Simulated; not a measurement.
# POZn, r2SCAN: a self-consistent calculation at fixed positions

Program: an electronic-structure code (development build), plane waves with its own PAW datasets. The system is an isolated atom, molecule or cluster in a periodic box.

## Input

Lengths are in Å, energies in eV and positions fractional. Keys for the starting density, mixing and convergence are left out.

```yaml
crystal:
  lattice:
    - [14.920146, 0.0, 0.0]
    - [0.0, 14.920146, 0.0]
    - [0.0, 0.0, 14.920146]
  atoms:
    - { symbol: P, position: [0.5, 0.5, 0.5] }
    - { symbol: O, position: [0.5, 0.5, 0.397766352] }
    - { symbol: Zn, position: [0.5, 0.5, 0.269974291] }
kpoints:
  mp_grid: { grid: [1, 1, 1], shift: [0.0, 0.0, 0.0] }
magnetization:
  spin_polarized: true
scf:
  occupations: { method: fermi_dirac }
hamiltonian:
  pseudopotentials: { kind: paw }
  xc: r2scan
basis:
  ecutwfc: 500
```

## Result

- Free energy: -4649.0749 eV per cell, -1549.6916 eV per atom (its zero depends on the PAW datasets)
- Energy extrapolated to zero smearing: -4648.9872 eV per cell
- Valence electrons: 23
- k-points at the start of the run: 1
- Spin: collinear
- Total spin moment of the cell: about 2.1 μB

Electrons near each atom are the smooth valence density's integral over a sphere (radii in Å: P 1.39, O 0.95, Zn 1.40). The spheres may overlap, only waves up to 11 Å⁻¹ are summed, and the values aren't ionic charges. The spin moments are the program's own, from other spheres that don't overlap.

| Atom | Electrons | Spin moment, μB |
|---|---|---|
| P 1 | 5.31 | 0.17 |
| O 2 | 5.86 | 0.21 |
| Zn 3 | 11.06 | 0.06 |

Long-wave Fourier components of the smooth valence density, as its integral over the cell times exp(-iG·r), in electrons:

| h k l | d, Å | Re | Im |
|---|---|---|---|
| 0 0 1 | 14.920 | -11.0 | -15.2 |
| 0 1 0 | 14.920 | -22.5 | 0.00 |
| 1 0 0 | 14.920 | -22.5 | 0.00 |
| 0 1 1 | 10.550 | 10.7 | 14.9 |
| 0 1 -1 | 10.550 | 10.7 | -14.9 |
| 1 0 1 | 10.550 | 10.7 | 14.9 |
| 1 0 -1 | 10.550 | 10.7 | -14.9 |
| 1 1 0 | 10.550 | 22.0 | 0.00 |
| 1 -1 0 | 10.550 | 22.0 | 0.00 |
| 1 1 1 | 8.614 | -10.4 | -14.7 |
| 1 1 -1 | 8.614 | -10.4 | 14.7 |
| 1 -1 1 | 8.614 | -10.4 | -14.7 |
| 1 -1 -1 | 8.614 | -10.4 | 14.7 |
| 0 0 2 | 7.460 | -4.92 | 8.16 |

This state isn't known to be the ground state.
